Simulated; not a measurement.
# F4Ni2, r2SCAN0: a self-consistent calculation at fixed positions

Program: an electronic-structure code (development build), plane waves with its own PAW datasets. The cell is strained, with displaced atoms. It was generated, and needn't be a real material.

## Input

Lengths are in Å, energies in eV and positions fractional. Keys for the starting density, mixing and convergence are left out.

```yaml
crystal:
  lattice:
    - [4.600197, -0.088177, 0.028692]
    - [-0.088177, 4.585923, 0.035532]
    - [0.019028, 0.023564, 2.985369]
  atoms:
    - { symbol: F, position: [0.304883, 0.300486, 0.003837] }
    - { symbol: F, position: [0.181001, 0.800769, 0.49453] }
    - { symbol: F, position: [0.702163, 0.693804, 0.990211] }
    - { symbol: F, position: [0.799998, 0.196977, 0.501028] }
    - { symbol: Ni, position: [0.00874, 0.988779, 0.002026], spin: 2.0 }
    - { symbol: Ni, position: [0.498622, 0.496706, 0.512681], spin: -2.0 }
kpoints:
  mp_grid: { grid: [2, 2, 4], shift: [0, 0, 0] }
magnetization:
  spin_polarized: true
scf:
  occupations: { method: methfessel_paxton, width: 0.0282 }
hamiltonian:
  pseudopotentials: { kind: paw }
  xc: r2scan0
basis:
  ecutwfc: 500
```

## Result

The hybrid ran on the mesh above. Its free energy and density were then corrected to a 4×4×6 mesh, by adding the change that an r2SCAN run showed between the two meshes.

- Free energy: -14927.0735 eV per cell, -2487.8456 eV per atom (its zero depends on the PAW datasets)
- Valence electrons: 64
- k-points at the start of the run: 12
- Spin: collinear
- Total spin moment of the cell: about 0.0 μB

Electrons near each atom are the smooth valence density's integral over a sphere (radii in Å: F 0.96, Ni 1.38). The spheres may overlap, only waves up to 11 Å⁻¹ are summed, and the values aren't ionic charges. The spin moments are the program's own, from other spheres that don't overlap.

| Atom | Electrons | Spin moment, μB |
|---|---|---|
| F 1 | 6.84 | -0.03 |
| F 2 | 6.84 | 0.04 |
| F 3 | 6.83 | -0.03 |
| F 4 | 6.80 | 0.02 |
| Ni 5 | 17.94 | 1.75 |
| Ni 6 | 17.77 | -1.76 |

Long-wave Fourier components of the smooth valence density, as its integral over the cell times exp(-iG·r), in electrons:

| h k l | d, Å | Re | Im |
|---|---|---|---|
| 1 0 0 | 4.597 | 0.60 | -0.59 |
| 0 1 0 | 4.583 | -0.13 | 0.70 |
| 1 -1 0 | 3.310 | 30.5 | -2.84 |
| 1 1 0 | 3.185 | 29.8 | 1.41 |
| 0 0 1 | 2.985 | 0.03 | 0.95 |
| 0 1 1 | 2.520 | 17.9 | -0.21 |
| 1 0 1 | 2.519 | 17.2 | -1.98 |
| 1 0 -1 | 2.489 | 18.3 | 0.52 |
| 0 1 -1 | 2.483 | 18.1 | 2.26 |
| 2 0 0 | 2.299 | 9.21 | -1.56 |
| 0 2 0 | 2.292 | 8.67 | 1.77 |
| 1 -1 -1 | 2.219 | 15.8 | -2.31 |
| 1 -1 1 | 2.214 | 15.5 | -0.26 |
| 1 1 1 | 2.200 | -15.6 | -0.21 |

This state isn't known to be the ground state.
